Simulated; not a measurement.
# V2Ni2Li2O8, PBE +U: a self-consistent calculation at fixed positions

Program: an electronic-structure code (development build), plane waves with its own PAW datasets. The cell is a known structure type with other elements put in, at an estimated volume. It was generated, and needn't be a real material.

## Input

Lengths are in Å, energies in eV and positions fractional. Keys for the starting density, mixing and convergence are left out.

```yaml
crystal:
  lattice:
    - [0.0, 5.78920245, 0.0]
    - [5.63176826, 0.0, 0.0]
    - [2.81588413, 2.89460122, -4.35933945]
  atoms:
    - { symbol: V, position: [0.637, 0.387, 0.226] }
    - { symbol: V, position: [0.363, 0.613, 0.774] }
    - { symbol: Ni, position: [0.0, 0.0, 0.0] }
    - { symbol: Ni, position: [0.5, 0.0, 0.0] }
    - { symbol: Li, position: [0.0, 0.0, 0.5] }
    - { symbol: Li, position: [0.0, 0.5, 0.5] }
    - { symbol: O, position: [0.285, 0.275, 0.45] }
    - { symbol: O, position: [0.765, 0.275, 0.45] }
    - { symbol: O, position: [0.715, 0.725, 0.55] }
    - { symbol: O, position: [0.235, 0.725, 0.55] }
    - { symbol: O, position: [0.25, 0.23, 0.0] }
    - { symbol: O, position: [0.25, 0.77, 0.0] }
    - { symbol: O, position: [0.75, 0.23, 0.0] }
    - { symbol: O, position: [0.75, 0.77, 0.0] }
kpoints:
  mp_grid: { grid: [4, 4, 4], shift: [0.0, 0.0, 0.0] }
magnetization:
  spin_polarized: true
scf:
  occupations: { method: fermi_dirac }
hamiltonian:
  pseudopotentials: { kind: paw }
  xc: pbe
  hubbard:
    projectors: all-electron-ortho-atomic
    sites:
      - { species: Ni, l: d, u: 3.89, j: 0.59 }
      - { species: V, l: d, u: 2.0, j: 0.96 }
total_charge: -2
basis:
  ecutwfc: 420
```

## Result

- Free energy: -22435.8977 eV per cell, -1602.5641 eV per atom (its zero depends on the PAW datasets)
- Energy extrapolated to zero smearing: -22435.8283 eV per cell
- Valence electrons: 118
- k-points at the start of the run: 36 (the crystal's symmetry wasn't imposed)
- Spin: collinear
- Total spin moment of the cell: about 2.0 μB

Electrons near each atom are the smooth valence density's integral over a sphere (radii in Å: V 1.40, Ni 1.38, Li 1.40, O 0.95). The spheres may overlap, only waves up to 11 Å⁻¹ are summed, and the values aren't ionic charges. The spin moments are the program's own, from other spheres that don't overlap.

| Atom | Electrons | Spin moment, μB |
|---|---|---|
| V 1 | 14.51 | -0.31 |
| V 2 | 14.51 | -0.31 |
| Ni 3 | 18.18 | 1.18 |
| Ni 4 | 18.18 | 1.18 |
| Li 5 | 3.39 | 0.00 |
| Li 6 | 3.39 | 0.00 |
| O 7 | 5.77 | 0.04 |
| O 8 | 5.77 | 0.04 |
| O 9 | 5.77 | 0.04 |
| O 10 | 5.77 | 0.04 |
| O 11 | 5.81 | 0.05 |
| O 12 | 5.81 | 0.05 |
| O 13 | 5.81 | 0.05 |
| O 14 | 5.81 | 0.05 |

Long-wave Fourier components of the smooth valence density, as its integral over the cell times exp(-iG·r), in electrons:

| h k l | d, Å | Re | Im |
|---|---|---|---|
| 1 0 0 | 4.823 | -10.4 | 0.00 |
| 1 0 1 | 4.823 | 10.4 | 0.00 |
| 0 1 0 | 4.731 | 15.1 | 0.00 |
| 0 1 1 | 4.731 | 15.1 | 0.00 |
| 0 0 1 | 4.359 | 30.5 | 0.00 |
| 1 1 0 | 2.962 | 16.4 | 0.00 |
| 1 -1 -1 | 2.962 | 16.4 | 0.00 |
| 1 1 2 | 2.962 | -16.4 | 0.00 |
| 1 -1 1 | 2.962 | -16.4 | 0.00 |
| 2 0 1 | 2.895 | 6.98 | 0.00 |
| 0 2 1 | 2.816 | 39.0 | 0.00 |
| 1 0 -1 | 2.597 | -15.1 | 0.00 |
| 1 0 2 | 2.597 | 15.1 | 0.00 |
| 0 1 2 | 2.583 | 42.4 | 0.00 |

This state isn't known to be the ground state.
